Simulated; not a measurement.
# K2Lu2Se2, r2SCAN: a self-consistent calculation at fixed positions

Program: an electronic-structure code (development build), plane waves with its own PAW datasets. The cell is a known structure type with other elements put in, then strained and with its atoms displaced. It was generated, and needn't be a real material.

## Input

Lengths are in Å, energies in eV and positions fractional. Keys for the starting density, mixing and convergence are left out.

```yaml
crystal:
  lattice:
    - [2.846166, 5.025292, -0.071838]
    - [-2.9935, 5.110355, 0.077744]
    - [-0.24566, 0.0056, 8.94614]
  atoms:
    - { symbol: K, position: [0.027401, 0.017277, 0.008076] }
    - { symbol: K, position: [0.980924, 0.016356, 0.494884] }
    - { symbol: Lu, position: [0.703913, 0.678008, 0.250642] }
    - { symbol: Lu, position: [0.424785, 0.258245, 0.799058] }
    - { symbol: Se, position: [0.326725, 0.352347, 0.285913] }
    - { symbol: Se, position: [0.583267, 0.675602, 0.67865] }
kpoints:
  mp_grid: { grid: [4, 4, 2], shift: [0.0, 0.5, 0.5] }
magnetization:
  spin_polarized: false
scf:
  occupations: { method: fermi_dirac }
  lower_state_search: "off"
hamiltonian:
  pseudopotentials: { kind: paw }
  xc: r2scan
basis:
  ecutwfc: 500
```

## Result

- Free energy: -43529.1898 eV per cell, -7254.8650 eV per atom (its zero depends on the PAW datasets)
- Energy extrapolated to zero smearing: -43529.1472 eV per cell
- Valence electrons: 100
- k-points at the start of the run: 16
- Spin: not polarised

Electrons near each atom are the smooth valence density's integral over a sphere (radii in Å: K 1.40, Lu 1.40, Se 1.40). The spheres may overlap, only waves up to 11 Å⁻¹ are summed, and the values aren't ionic charges.

| Atom | Electrons |
|---|---|
| K 1 | 7.83 |
| K 2 | 7.81 |
| Lu 3 | 22.52 |
| Lu 4 | 22.55 |
| Se 5 | 14.84 |
| Se 6 | 14.86 |

Long-wave Fourier components of the smooth valence density, as its integral over the cell times exp(-iG·r), in electrons:

| h k l | d, Å | Re | Im |
|---|---|---|---|
| 0 0 1 | 8.937 | -2.99 | -2.87 |
| 0 1 0 | 5.119 | -11.2 | -2.26 |
| 1 1 0 | 5.066 | -17.5 | 1.88 |
| 1 0 0 | 4.992 | -29.6 | 5.02 |
| 0 1 1 | 4.534 | 20.6 | 0.72 |
| 0 0 2 | 4.468 | -44.0 | 6.99 |
| 1 0 -1 | 4.445 | -9.77 | 11.5 |
| 1 1 1 | 4.407 | -8.78 | 18.3 |
| 1 1 -1 | 4.407 | 6.36 | -4.66 |
| 0 1 -1 | 4.355 | -12.1 | -18.7 |
| 1 0 1 | 4.276 | 11.3 | -20.9 |
| 0 1 2 | 3.447 | 52.7 | -0.47 |
| 1 0 -2 | 3.407 | 27.0 | -1.29 |
| 1 1 2 | 3.351 | 11.6 | -11.2 |

This state isn't known to be the ground state.
